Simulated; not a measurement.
# Li2Cu4O8, PBE +U: a self-consistent calculation at fixed positions

Program: an electronic-structure code (development build), plane waves with its own PAW datasets. The cell is a known structure type with other elements put in, at an estimated volume. It was generated, and needn't be a real material.

## Input

Lengths are in Å, energies in eV and positions fractional. Keys for the starting density, mixing and convergence are left out.

```yaml
crystal:
  lattice:
    - [0.0, 4.05648747, 4.05648747]
    - [4.05648747, 0.0, 4.05648747]
    - [4.05648747, 4.05648747, 0.0]
  atoms:
    - { symbol: Li, position: [0.125, 0.125, 0.125], spin: 0.0 }
    - { symbol: Li, position: [0.875, 0.875, 0.875], spin: 0.0 }
    - { symbol: Cu, position: [0.5, 0.5, 0.5], spin: 1.0 }
    - { symbol: Cu, position: [0.0, 0.5, 0.5], spin: 1.0 }
    - { symbol: Cu, position: [0.5, 0.5, 0.0], spin: 1.0 }
    - { symbol: Cu, position: [0.5, 0.0, 0.5], spin: 1.0 }
    - { symbol: O, position: [0.262, 0.262, 0.262], spin: 0.0 }
    - { symbol: O, position: [0.286, 0.738, 0.738], spin: 0.0 }
    - { symbol: O, position: [0.262, 0.262, 0.714], spin: 0.0 }
    - { symbol: O, position: [0.738, 0.286, 0.738], spin: 0.0 }
    - { symbol: O, position: [0.714, 0.262, 0.262], spin: 0.0 }
    - { symbol: O, position: [0.738, 0.738, 0.738], spin: 0.0 }
    - { symbol: O, position: [0.262, 0.714, 0.262], spin: 0.0 }
    - { symbol: O, position: [0.738, 0.738, 0.286], spin: 0.0 }
kpoints:
  mp_grid: { grid: [4, 4, 4], shift: [0.0, 0.0, 0.0] }
magnetization:
  spin_polarized: true
scf:
  occupations: { method: fermi_dirac }
hamiltonian:
  pseudopotentials: { kind: paw }
  xc: pbe
  hubbard:
    projectors: all-electron-ortho-atomic
    sites: [{ species: Cu, l: d, u_eff: 5.24 }]
total_charge: 1
basis:
  ecutwfc: 420
```

## Result

- Free energy: -31440.4608 eV per cell, -2245.7472 eV per atom (its zero depends on the PAW datasets)
- Energy extrapolated to zero smearing: -31440.3550 eV per cell
- Valence electrons: 129
- k-points at the start of the run: 8
- Spin: collinear
- Total spin moment of the cell: about 5.0 μB

Electrons near each atom are the smooth valence density's integral over a sphere (radii in Å: Li 1.40, Cu 1.40, O 0.95). The spheres may overlap, only waves up to 11 Å⁻¹ are summed, and the values aren't ionic charges. The spin moments are the program's own, from other spheres that don't overlap.

| Atom | Electrons | Spin moment, μB |
|---|---|---|
| Li 1 | 3.68 | 0.01 |
| Li 2 | 3.68 | 0.01 |
| Cu 3 | 19.54 | 0.63 |
| Cu 4 | 19.54 | 0.63 |
| Cu 5 | 19.54 | 0.63 |
| Cu 6 | 19.54 | 0.63 |
| O 7 | 5.56 | 0.27 |
| O 8 | 5.56 | 0.27 |
| O 9 | 5.56 | 0.27 |
| O 10 | 5.56 | 0.27 |
| O 11 | 5.56 | 0.27 |
| O 12 | 5.56 | 0.27 |
| O 13 | 5.56 | 0.27 |
| O 14 | 5.56 | 0.27 |

Long-wave Fourier components of the smooth valence density, as its integral over the cell times exp(-iG·r), in electrons:

| h k l | d, Å | Re | Im |
|---|---|---|---|
| 0 0 1 | 4.684 | -34.7 | 0.00 |
| 0 1 0 | 4.684 | -34.7 | 0.00 |
| 1 0 0 | 4.684 | -34.7 | 0.00 |
| 1 1 1 | 4.684 | 34.7 | 0.00 |
| 0 1 -1 | 2.868 | 4.51 | 0.00 |
| 1 0 -1 | 2.868 | 4.51 | 0.00 |
| 1 1 2 | 2.868 | -4.51 | 0.00 |
| 1 2 1 | 2.868 | -4.51 | 0.00 |
| 1 -1 0 | 2.868 | 4.51 | 0.00 |
| 2 1 1 | 2.868 | -4.51 | 0.00 |
| 0 1 2 | 2.446 | -27.1 | 0.00 |
| 0 2 1 | 2.446 | -27.1 | 0.00 |
| 1 0 2 | 2.446 | -27.1 | 0.00 |
| 1 1 -1 | 2.446 | 27.1 | 0.00 |

This state isn't known to be the ground state.
